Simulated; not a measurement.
# HgSr, r2SCAN: a self-consistent calculation at fixed positions

Program: an electronic-structure code (development build), plane waves with its own PAW datasets. The cell is a slab in vacuum. It was generated, and needn't be a real material.

## Input

Lengths are in Å, energies in eV and positions fractional. Keys for the starting density, mixing and convergence are left out.

```yaml
crystal:
  lattice:
    - [5.655939, 0.0, 0.0]
    - [2.856594, -4.948286, 0.0]
    - [0.0, 0.0, 18.30384008]
  atoms:
    - { symbol: Hg, position: [0.757248, 0.751113, 0.53561657] }
    - { symbol: Sr, position: [0.402925, 0.402378, 0.46438343] }
kpoints:
  mp_grid: { grid: [4, 4, 1], shift: [0.0, 0.0, 0.0] }
magnetization:
  spin_polarized: false
scf:
  occupations: { method: gaussian, width: 0.2007 }
  lower_state_search: "off"
hamiltonian:
  pseudopotentials: { kind: paw }
  xc: r2scan
efield:
  axis: 3
  dipole_correction: true
  amplitude: 0.0
basis:
  ecutwfc: 500
```

## Result

- Free energy: -17381.9029 eV per cell, -8690.9514 eV per atom (its zero depends on the PAW datasets)
- Energy extrapolated to zero smearing: -17381.9023 eV per cell
- Valence electrons: 30
- k-points at the start of the run: 10
- Spin: not polarised

Electrons near each atom are the smooth valence density's integral over a sphere (radii in Å: Hg 1.40, Sr 1.40). The spheres may overlap, only waves up to 11 Å⁻¹ are summed, and the values aren't ionic charges.

| Atom | Electrons |
|---|---|
| Hg 1 | 18.52 |
| Sr 2 | 7.88 |

Long-wave Fourier components of the smooth valence density, as its integral over the cell times exp(-iG·r), in electrons:

| h k l | d, Å | Re | Im |
|---|---|---|---|
| 0 0 1 | 18.304 | -28.7 | 2.24 |
| 0 0 2 | 9.152 | 25.1 | -4.39 |
| 0 0 3 | 6.101 | -20.0 | 6.21 |
| 0 1 0 | 4.948 | -5.36 | 12.7 |
| 1 1 0 | 4.923 | -14.2 | 7.17 |
| 1 0 0 | 4.898 | -4.70 | 12.6 |
| 0 1 1 | 4.777 | 0.66 | -11.0 |
| 0 1 -1 | 4.777 | 9.63 | -13.4 |
| 1 1 1 | 4.754 | 14.9 | -11.0 |
| 1 1 -1 | 4.754 | 12.5 | -2.74 |
| 1 0 1 | 4.732 | 0.05 | -10.8 |
| 1 0 -1 | 4.732 | 8.96 | -13.5 |
| 0 0 4 | 4.576 | 14.4 | -7.42 |
| 0 1 2 | 4.353 | 3.87 | 8.68 |

This state isn't known to be the ground state.
